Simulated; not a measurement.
# K2Rh4P4, r2SCAN: a self-consistent calculation at fixed positions

Program: an electronic-structure code (development build), plane waves with its own PAW datasets. The cell is disordered. It was generated, and needn't be a real material.

## Input

Lengths are in Å, energies in eV and positions fractional. Keys for the starting density, mixing and convergence are left out.

```yaml
crystal:
  lattice:
    - [4.790343, -1.029724, 0.156013]
    - [0.726327, 6.454281, -1.216957]
    - [0.677499, 0.128112, 6.414693]
  atoms:
    - { symbol: K, position: [0.64753, 0.119852, 0.143252] }
    - { symbol: K, position: [0.216358, 0.37905, 0.917115] }
    - { symbol: Rh, position: [0.935749, 0.527777, 0.355034] }
    - { symbol: Rh, position: [0.409601, 0.462435, 0.474803] }
    - { symbol: Rh, position: [0.297547, 0.854186, 0.440938] }
    - { symbol: Rh, position: [0.663636, 0.144982, 0.623587] }
    - { symbol: P, position: [0.465522, 0.823684, 0.783522] }
    - { symbol: P, position: [0.097906, 0.80184, 0.041224] }
    - { symbol: P, position: [0.00092, 0.965499, 0.774059] }
    - { symbol: P, position: [0.642689, 0.683095, 0.042298] }
kpoints:
  mp_grid: { grid: [4, 3, 3], shift: [0.5, 0.5, 0.5] }
magnetization:
  spin_polarized: false
scf:
  occupations: { method: fermi_dirac }
  lower_state_search: "off"
hamiltonian:
  pseudopotentials: { kind: paw }
  xc: r2scan
basis:
  ecutwfc: 500
```

## Result

- Free energy: -31776.9788 eV per cell, -3177.6979 eV per atom (its zero depends on the PAW datasets)
- Energy extrapolated to zero smearing: -31776.8263 eV per cell
- Valence electrons: 106
- k-points at the start of the run: 18
- Spin: not polarised

Electrons near each atom are the smooth valence density's integral over a sphere (radii in Å: K 1.40, Rh 1.40, P 1.39). The spheres may overlap, only waves up to 11 Å⁻¹ are summed, and the values aren't ionic charges.

| Atom | Electrons |
|---|---|
| K 1 | 8.01 |
| K 2 | 8.01 |
| Rh 3 | 16.02 |
| Rh 4 | 16.02 |
| Rh 5 | 16.11 |
| Rh 6 | 16.07 |
| P 7 | 4.69 |
| P 8 | 4.73 |
| P 9 | 4.58 |
| P 10 | 4.49 |

Long-wave Fourier components of the smooth valence density, as its integral over the cell times exp(-iG·r), in electrons:

| h k l | d, Å | Re | Im |
|---|---|---|---|
| 0 1 0 | 6.507 | -5.90 | 0.43 |
| 0 0 1 | 6.333 | -29.0 | -5.73 |
| 0 1 -1 | 4.896 | -2.81 | -15.4 |
| 1 0 0 | 4.843 | -12.3 | -4.63 |
| 0 1 1 | 4.250 | 16.3 | 12.1 |
| 1 0 1 | 4.083 | 9.44 | -1.87 |
| 1 -1 0 | 4.055 | -23.8 | 0.14 |
| 1 -1 1 | 3.744 | 4.48 | 15.4 |
| 1 1 0 | 3.735 | 6.68 | 14.3 |
| 1 0 -1 | 3.648 | 12.0 | 12.5 |
| 0 2 0 | 3.254 | 13.6 | 3.34 |
| 1 1 1 | 3.230 | -20.2 | 6.17 |
| 1 1 -1 | 3.205 | -4.96 | -7.03 |
| 0 0 2 | 3.167 | 17.6 | 9.53 |

This state isn't known to be the ground state.
